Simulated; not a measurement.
# Cl6C4, PBE: a self-consistent calculation at fixed positions

Program: an electronic-structure code (development build), plane waves with its own PAW datasets. The cell is a known structure type with other elements put in, at an estimated volume. It was generated, and needn't be a real material.

## Input

Lengths are in Å, energies in eV and positions fractional. Keys for the starting density, mixing and convergence are left out.

```yaml
crystal:
  lattice:
    - [0.0, 3.463298, 0.0]
    - [6.771438, -1.731649, 0.0]
    - [-2.574284, 1.731649, -8.014784]
  atoms:
    - { symbol: Cl, position: [0.65905, 0.80645, 0.48835] }
    - { symbol: Cl, position: [0.34095, 0.19355, 0.51165] }
    - { symbol: Cl, position: [0.76925, 0.65605, 0.11755] }
    - { symbol: Cl, position: [0.23075, 0.34395, 0.88245] }
    - { symbol: C, position: [0.40983, 0.76774, 0.94808] }
    - { symbol: C, position: [0.59017, 0.23226, 0.05192] }
    - { symbol: Cl, position: [0.95035, 0.63169, 0.73099] }
    - { symbol: Cl, position: [0.04965, 0.36831, 0.26901] }
    - { symbol: C, position: [0.1369, 0.98072, 0.70692] }
    - { symbol: C, position: [0.8631, 0.01928, 0.29308] }
kpoints:
  mp_grid: { grid: [5, 3, 3], shift: [0.5, 0.0, 0.5] }
magnetization:
  spin_polarized: false
scf:
  occupations: { method: fermi_dirac }
  lower_state_search: "off"
hamiltonian:
  pseudopotentials: { kind: paw }
  xc: pbe
basis:
  ecutwfc: 420
```

## Result

- Free energy: -7458.3300 eV per cell, -745.8330 eV per atom (its zero depends on the PAW datasets)
- Energy extrapolated to zero smearing: -7458.2923 eV per cell
- Valence electrons: 58
- k-points at the start of the run: 23
- Spin: not polarised

Electrons near each atom are the smooth valence density's integral over a sphere (radii in Å: Cl 1.28, C 1.06). The spheres may overlap, only waves up to 11 Å⁻¹ are summed, and the values aren't ionic charges.

| Atom | Electrons |
|---|---|
| Cl 1 | 6.01 |
| Cl 2 | 6.01 |
| Cl 3 | 6.03 |
| Cl 4 | 6.03 |
| C 5 | 2.87 |
| C 6 | 2.87 |
| Cl 7 | 6.01 |
| Cl 8 | 6.01 |
| C 9 | 2.86 |
| C 10 | 2.86 |

Long-wave Fourier components of the smooth valence density, as its integral over the cell times exp(-iG·r), in electrons:

| h k l | d, Å | Re | Im |
|---|---|---|---|
| 0 0 1 | 8.015 | 0.11 | 0.00 |
| 0 1 0 | 6.447 | -3.09 | 0.00 |
| 0 1 -1 | 5.999 | -4.85 | 0.00 |
| 0 1 1 | 4.408 | -11.2 | 0.00 |
| 0 0 2 | 4.007 | 0.84 | 0.00 |
| 0 1 -2 | 3.995 | -0.35 | 0.00 |
| 0 2 -1 | 3.369 | -3.52 | 0.00 |
| 1 0 0 | 3.327 | 3.23 | 0.00 |
| 1 -1 1 | 3.327 | 3.23 | 0.00 |
| 0 2 0 | 3.224 | -9.26 | 0.00 |
| 1 0 1 | 3.224 | 6.73 | 0.00 |
| 1 -1 0 | 3.224 | 6.73 | 0.00 |
| 0 1 2 | 3.015 | 7.24 | 0.00 |
| 0 2 -2 | 2.999 | -2.72 | 0.00 |

This state isn't known to be the ground state.
